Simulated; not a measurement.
# Co2Sb2S2, PBE +U with spin-orbit coupling: a self-consistent calculation at fixed positions

Program: an electronic-structure code (development build), plane waves with its own PAW datasets. The cell is strained, with displaced atoms. It was generated, and needn't be a real material.

## Input

Lengths are in Å, energies in eV and positions fractional. Keys for the starting density, mixing and convergence are left out.

```yaml
crystal:
  lattice:
    - [4.766079, 0.019016, -0.009464]
    - [0.022837, 5.77408, -0.048273]
    - [-0.007007, -0.029762, 3.556249]
  atoms:
    - { symbol: Co, position: [0.292262, 0.983788, 0.014628], spin: 3, spin_axis: [0.99999, 0.00399, -0.00199] }
    - { symbol: Co, position: [0.75321, 0.502102, 0.499087], spin: 3, spin_axis: [0.99999, 0.00399, -0.00199] }
    - { symbol: Sb, position: [0.042262, 0.368944, 0.015617] }
    - { symbol: Sb, position: [0.975727, 0.882168, 0.488962] }
    - { symbol: S, position: [0.456426, 0.64879, 0.015586] }
    - { symbol: S, position: [0.524872, 0.157095, 0.514925] }
kpoints:
  mp_grid: { grid: [4, 3, 5], shift: [0.0, 0.5, 0.0] }
magnetization:
  noncollinear: true
  spin_orbit: true
scf:
  occupations: { method: gaussian, width: 0.1721 }
hamiltonian:
  pseudopotentials: { kind: paw_fr }
  xc: pbe
  hubbard:
    projectors: all-electron-ortho-atomic
    sites: [{ species: Co, l: d, u: 6.63, j: 0.57 }]
basis:
  ecutwfc: 420
```

## Result

- Free energy: -25024.5675 eV per cell, -4170.7613 eV per atom (its zero depends on the PAW datasets)
- Energy extrapolated to zero smearing: -25024.5551 eV per cell
- Valence electrons: 76
- k-points at the start of the run: 60
- Spin: spinor wavefunctions
- Total spin moment of the cell: about (-0.1, 0.2, 0.0) μB

Electrons near each atom are the smooth valence density's integral over a sphere (radii in Å: Co 1.39, Sb 1.40, S 1.32). The spheres may overlap, only waves up to 11 Å⁻¹ are summed, and the values aren't ionic charges. The spin moments are the program's own, under a smooth weight round each atom that overlaps its neighbours', so an atom can show some of a neighbour's spin and they needn't add up to the total.

| Atom | Electrons | Spin moment (x, y, z), μB |
|---|---|---|
| Co 1 | 17.48 | 1.04, 0.32, 0.03 |
| Co 2 | 17.23 | -1.25, 0.08, -0.01 |
| Sb 3 | 13.31 | 0.04, -0.03, 0.00 |
| Sb 4 | 13.28 | -0.04, -0.04, 0.00 |
| S 5 | 5.57 | 0.05, -0.02, 0.00 |
| S 6 | 5.47 | 0.01, -0.03, 0.00 |

Eigenvalues of the Hubbard occupation matrices (spin and orbital together):

- Co 1 3d: 0.21 0.35 0.83 0.87 0.92 0.94 0.96 0.96 0.96 0.97
- Co 2 3d: 0.20 0.24 0.87 0.90 0.93 0.95 0.96 0.96 0.96 0.97

Long-wave Fourier components of the smooth valence density, as its integral over the cell times exp(-iG·r), in electrons:

| h k l | d, Å | Re | Im |
|---|---|---|---|
| 0 1 0 | 5.773 | 0.45 | 0.91 |
| 1 0 0 | 4.766 | 11.0 | -1.28 |
| 1 1 0 | 3.690 | -3.71 | -24.0 |
| 1 -1 0 | 3.661 | -2.42 | -22.7 |
| 0 0 1 | 3.556 | -0.08 | -3.03 |
| 0 1 -1 | 3.050 | 9.43 | -6.41 |
| 0 1 1 | 3.005 | 10.1 | -7.70 |
| 0 2 0 | 2.887 | 23.1 | 14.7 |
| 1 0 -1 | 2.855 | -2.39 | -27.7 |
| 1 0 1 | 2.845 | -4.88 | -29.8 |
| 1 1 -1 | 2.578 | -9.02 | -13.0 |
| 1 -1 1 | 2.561 | -12.4 | 15.0 |
| 1 1 1 | 2.543 | -11.8 | -12.3 |
| 1 -1 -1 | 2.541 | -11.5 | 14.7 |

This state isn't known to be the ground state.
